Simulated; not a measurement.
# Cu2TmSn, a composed functional: a self-consistent calculation at fixed positions

Program: an electronic-structure code (development build), plane waves with its own PAW datasets. The cell is a known structure type with other elements put in, then strained and with its atoms displaced. It was generated, and needn't be a real material.

## Input

Lengths are in Å, energies in eV and positions fractional. Keys for the starting density, mixing and convergence are left out.

```yaml
crystal:
  lattice:
    - [-0.002334, 3.248862, 3.255831]
    - [3.259657, -0.002363, 3.255859]
    - [3.255779, 3.245012, 0.001516]
  atoms:
    - { symbol: Cu, position: [0.235181, 0.238975, 0.253005] }
    - { symbol: Cu, position: [0.84167, 0.735367, 0.683438] }
    - { symbol: Tm, position: [0.512988, 0.537761, 0.52511] }
    - { symbol: Sn, position: [0.038462, 0.949193, 0.047305] }
kpoints:
  mp_grid: { grid: [5, 5, 5], shift: [0.5, 0.0, 0.5] }
magnetization:
  spin_polarized: false
scf:
  occupations: { method: fermi_dirac }
  lower_state_search: "off"
hamiltonian:
  pseudopotentials: { kind: paw }
  xc: { exchange: { slater: 0.47, pbe: 0.53 }, correlation: pbe }
basis:
  ecutwfc: 420
```

## Result

- Free energy: -31851.2385 eV per cell, -7962.8096 eV per atom (its zero depends on the PAW datasets)
- Energy extrapolated to zero smearing: -31851.0473 eV per cell
- Valence electrons: 75
- k-points at the start of the run: 63
- Spin: not polarised

Electrons near each atom are the smooth valence density's integral over a sphere (radii in Å: Cu 1.40, Tm 1.40, Sn 1.40). The spheres may overlap, only waves up to 11 Å⁻¹ are summed, and the values aren't ionic charges.

| Atom | Electrons |
|---|---|
| Cu 1 | 18.53 |
| Cu 2 | 18.63 |
| Tm 3 | 21.07 |
| Sn 4 | 12.44 |

Long-wave Fourier components of the smooth valence density, as its integral over the cell times exp(-iG·r), in electrons:

| h k l | d, Å | Re | Im |
|---|---|---|---|
| 0 1 0 | 3.760 | -8.35 | 7.19 |
| 1 0 0 | 3.760 | 1.91 | -3.39 |
| 1 1 1 | 3.756 | -9.58 | 5.90 |
| 0 0 1 | 3.754 | -15.0 | -1.42 |
| 0 1 1 | 3.259 | -4.27 | -14.4 |
| 1 1 0 | 3.255 | -3.88 | 0.08 |
| 1 0 1 | 3.248 | -6.43 | -7.15 |
| 1 2 1 | 2.304 | 40.9 | -4.98 |
| 1 -1 0 | 2.303 | 40.6 | -8.75 |
| 1 0 -1 | 2.303 | 38.5 | -7.80 |
| 2 1 1 | 2.300 | 38.9 | -14.2 |
| 0 1 -1 | 2.299 | 42.5 | -0.42 |
| 1 1 2 | 2.298 | 40.1 | -4.89 |
| 0 2 1 | 1.966 | 0.60 | 10.3 |

This state isn't known to be the ground state.
